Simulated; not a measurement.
# OsF6K, a composed functional: a self-consistent calculation at fixed positions

Program: an electronic-structure code (development build), plane waves with its own PAW datasets. The cell is a slab in vacuum. It was generated, and needn't be a real material.

## Input

Lengths are in Å, energies in eV and positions fractional. Keys for the starting density, mixing and convergence are left out.

```yaml
crystal:
  lattice:
    - [4.769198, 0.0, 0.0]
    - [-0.533152, -4.830595, 0.0]
    - [0.0, 0.0, 21.30160159]
  atoms:
    - { symbol: Os, position: [0.977999, 0.992068, 0.44346616] }
    - { symbol: F, position: [0.961296, 0.701095, 0.60096897] }
    - { symbol: F, position: [0.745361, 0.688591, 0.4650264] }
    - { symbol: F, position: [0.694429, 0.105399, 0.39903103] }
    - { symbol: F, position: [0.830853, 0.142576, 0.50658227] }
    - { symbol: F, position: [0.212951, 0.276017, 0.41832251] }
    - { symbol: F, position: [0.241817, 0.857366, 0.48747078] }
    - { symbol: K, position: [0.38022, 0.406328, 0.54825212] }
kpoints:
  mp_grid: { grid: [4, 4, 1], shift: [0.5, 0.0, 0.0] }
magnetization:
  spin_polarized: false
scf:
  occupations: { method: fermi_dirac, width: 0.0102 }
  lower_state_search: "off"
hamiltonian:
  pseudopotentials: { kind: paw }
  xc: { exchange: b88, correlation: pbe }
efield:
  axis: 3
  dipole_correction: true
basis:
  ecutwfc: 420
```

## Result

- Free energy: -17818.9816 eV per cell, -2227.3727 eV per atom (its zero depends on the PAW datasets)
- Energy extrapolated to zero smearing: -17818.9755 eV per cell
- Valence electrons: 67
- k-points at the start of the run: 8
- Spin: not polarised

Electrons near each atom are the smooth valence density's integral over a sphere (radii in Å: Os 1.40, F 0.96, K 1.40). The spheres may overlap, only waves up to 11 Å⁻¹ are summed, and the values aren't ionic charges.

| Atom | Electrons |
|---|---|
| Os 1 | 17.05 |
| F 2 | 6.55 |
| F 3 | 6.79 |
| F 4 | 6.80 |
| F 5 | 6.85 |
| F 6 | 6.82 |
| F 7 | 6.83 |
| K 8 | 7.80 |

Long-wave Fourier components of the smooth valence density, as its integral over the cell times exp(-iG·r), in electrons:

| h k l | d, Å | Re | Im |
|---|---|---|---|
| 0 0 1 | 21.302 | -61.2 | -7.94 |
| 0 0 2 | 10.651 | 45.7 | 14.2 |
| 0 0 3 | 7.101 | -25.8 | -17.5 |
| 0 0 4 | 5.325 | 7.27 | 17.6 |
| 0 1 0 | 4.831 | 14.0 | -1.21 |
| 1 0 0 | 4.740 | 15.9 | 4.14 |
| 0 1 1 | 4.711 | -19.0 | -8.23 |
| 0 1 -1 | 4.711 | -7.00 | 9.94 |
| 1 0 1 | 4.627 | -12.0 | -4.39 |
| 1 0 -1 | 4.627 | -16.5 | -2.40 |
| 0 1 2 | 4.399 | 19.1 | 15.8 |
| 0 1 -2 | 4.399 | 1.42 | -15.5 |
| 1 0 2 | 4.331 | 6.11 | 4.56 |
| 1 0 -2 | 4.331 | 13.7 | -1.42 |

This state isn't known to be the ground state.
